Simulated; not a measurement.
# Ga4Cl8H4, r2SCAN: a self-consistent calculation at fixed positions

Program: an electronic-structure code (development build), plane waves with its own PAW datasets. The cell is a known structure type with other elements put in, at an estimated volume, with no exact symmetry. It was generated, and needn't be a real material.

## Input

Lengths are in Å, energies in eV and positions fractional. Keys for the starting density, mixing and convergence are left out.

```yaml
crystal:
  lattice:
    - [6.14216558, -0.00234145, -0.00189522]
    - [3.07333529, -5.89607181, -0.00112302]
    - [0.6044897, -0.00052076, -9.77236253]
  atoms:
    - { symbol: Ga, position: [0.326201, 0.744186, 0.420529] }
    - { symbol: Ga, position: [0.926228, 0.73254, 0.078245] }
    - { symbol: Ga, position: [0.670878, 0.264685, 0.578236] }
    - { symbol: Ga, position: [0.074315, 0.258627, 0.91945] }
    - { symbol: Cl, position: [0.964715, 0.782328, 0.41827] }
    - { symbol: Cl, position: [0.261031, 0.771807, 0.082254] }
    - { symbol: Cl, position: [0.033338, 0.232993, 0.579258] }
    - { symbol: Cl, position: [0.747365, 0.220277, 0.922874] }
    - { symbol: Cl, position: [0.445502, 0.636549, 0.643478] }
    - { symbol: Cl, position: [0.912937, 0.637474, 0.856498] }
    - { symbol: Cl, position: [0.567356, 0.361846, 0.357406] }
    - { symbol: Cl, position: [0.081445, 0.360838, 0.140288] }
    - { symbol: H, position: [0.420708, 0.874368, 0.36959] }
    - { symbol: H, position: [0.69886, 0.880614, 0.131063] }
    - { symbol: H, position: [0.581293, 0.114966, 0.632874] }
    - { symbol: H, position: [0.296635, 0.120375, 0.865916] }
kpoints:
  mp_grid: { grid: [4, 3, 2], shift: [0.5, 0.5, 0.5] }
magnetization:
  spin_polarized: false
scf:
  occupations: { method: fermi_dirac }
  lower_state_search: "off"
hamiltonian:
  pseudopotentials: { kind: paw }
  xc: r2scan
basis:
  ecutwfc: 500
```

## Result

- Free energy: -23905.9346 eV per cell, -1494.1209 eV per atom (its zero depends on the PAW datasets)
- Energy extrapolated to zero smearing: -23905.9346 eV per cell
- Valence electrons: 112
- k-points at the start of the run: 12
- Spin: not polarised

Electrons near each atom are the smooth valence density's integral over a sphere (radii in Å: Ga 1.40, Cl 1.28, H 0.66). The spheres may overlap, only waves up to 11 Å⁻¹ are summed, and the values aren't ionic charges.

| Atom | Electrons |
|---|---|
| Ga 1 | 12.57 |
| Ga 2 | 12.52 |
| Ga 3 | 12.52 |
| Ga 4 | 12.59 |
| Cl 5 | 6.29 |
| Cl 6 | 6.25 |
| Cl 7 | 6.28 |
| Cl 8 | 6.28 |
| Cl 9 | 6.28 |
| Cl 10 | 6.28 |
| Cl 11 | 6.28 |
| Cl 12 | 6.29 |
| H 13 | 0.82 |
| H 14 | 0.78 |
| H 15 | 0.74 |
| H 16 | 0.81 |

Long-wave Fourier components of the smooth valence density, as its integral over the cell times exp(-iG·r), in electrons:

| h k l | d, Å | Re | Im |
|---|---|---|---|
| 0 0 1 | 9.772 | 0.06 | -0.07 |
| 0 1 0 | 5.895 | -12.1 | -0.10 |
| 1 1 0 | 5.441 | 16.6 | -1.31 |
| 1 0 0 | 5.437 | 17.3 | 0.56 |
| 0 1 1 | 5.048 | 19.9 | -0.20 |
| 0 1 -1 | 5.048 | -20.4 | 0.30 |
| 0 0 2 | 4.886 | 30.4 | 0.12 |
| 1 1 1 | 4.869 | -21.1 | -0.31 |
| 1 0 1 | 4.866 | 20.0 | -0.10 |
| 1 1 -1 | 4.646 | -39.0 | 0.65 |
| 1 0 -1 | 4.644 | 37.4 | -0.11 |
| 0 1 2 | 3.762 | 2.10 | 1.02 |
| 0 1 -2 | 3.762 | 2.19 | -1.82 |
| 1 1 2 | 3.739 | 16.4 | 0.47 |

This state isn't known to be the ground state.
